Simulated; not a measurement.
# Sb2Sc2Mn2N2, RPBE: a self-consistent calculation at fixed positions

Program: an electronic-structure code (development build), plane waves with its own PAW datasets. The cell is a known structure type with other elements put in, then strained and with its atoms displaced. It was generated, and needn't be a real material.

## Input

Lengths are in Å, energies in eV and positions fractional. Keys for the starting density, mixing and convergence are left out.

```yaml
crystal:
  lattice:
    - [4.144868, 0.002114, -0.04723]
    - [0.002114, 4.05875, 0.017908]
    - [-0.103348, 0.039186, 8.657049]
  atoms:
    - { symbol: Sb, position: [0.981983, 0.463705, 0.322609] }
    - { symbol: Sb, position: [0.504025, 0.032915, 0.696235] }
    - { symbol: Sc, position: [0.503414, 0.036635, 0.130109] }
    - { symbol: Sc, position: [0.990317, 0.484386, 0.858039] }
    - { symbol: Mn, position: [0.982348, 0.009433, 0.513468] }
    - { symbol: Mn, position: [0.476824, 0.47067, 0.486819] }
    - { symbol: "N", position: [0.504607, 0.506809, 0.997514] }
    - { symbol: "N", position: [0.943694, 0.985888, 0.986955] }
kpoints:
  mp_grid: { grid: [4, 5, 2], shift: [0.0, 0.0, 0.5] }
magnetization:
  spin_polarized: false
scf:
  occupations: { method: fermi_dirac, width: 0.1305 }
  lower_state_search: "off"
hamiltonian:
  pseudopotentials: { kind: paw }
  xc: rpbe
basis:
  ecutwfc: 420
```

## Result

- Free energy: -25844.8634 eV per cell, -3230.6079 eV per atom (its zero depends on the PAW datasets)
- Energy extrapolated to zero smearing: -25844.5250 eV per cell
- Valence electrons: 92
- k-points at the start of the run: 20
- Spin: not polarised

Electrons near each atom are the smooth valence density's integral over a sphere (radii in Å: Sb 1.40, Sc 1.40, Mn 1.40, N 1.02). The spheres may overlap, only waves up to 11 Å⁻¹ are summed, and the values aren't ionic charges.

| Atom | Electrons |
|---|---|
| Sb 1 | 13.34 |
| Sb 2 | 13.24 |
| Sc 3 | 9.45 |
| Sc 4 | 9.44 |
| Mn 5 | 14.51 |
| Mn 6 | 14.54 |
| N 7 | 4.59 |
| N 8 | 4.59 |

Long-wave Fourier components of the smooth valence density, as its integral over the cell times exp(-iG·r), in electrons:

| h k l | d, Å | Re | Im |
|---|---|---|---|
| 0 0 1 | 8.655 | -16.3 | 1.63 |
| 0 0 2 | 4.327 | 15.2 | 2.51 |
| 1 0 0 | 4.144 | -0.26 | 3.34 |
| 0 1 0 | 4.059 | 0.02 | -9.72 |
| 1 0 -1 | 3.772 | -2.07 | 7.57 |
| 1 0 1 | 3.704 | -1.59 | -4.11 |
| 0 1 1 | 3.687 | 0.24 | 13.5 |
| 0 1 -1 | 3.662 | 2.07 | -6.42 |
| 1 0 -2 | 3.029 | 0.99 | -22.0 |
| 0 1 2 | 2.974 | -0.68 | -26.5 |
| 1 0 2 | 2.959 | -0.22 | 21.7 |
| 0 1 -2 | 2.947 | -0.21 | 27.8 |
| 1 1 0 | 2.901 | -2.23 | 4.71 |
| 1 -1 0 | 2.898 | -2.30 | 0.66 |

This state isn't known to be the ground state.
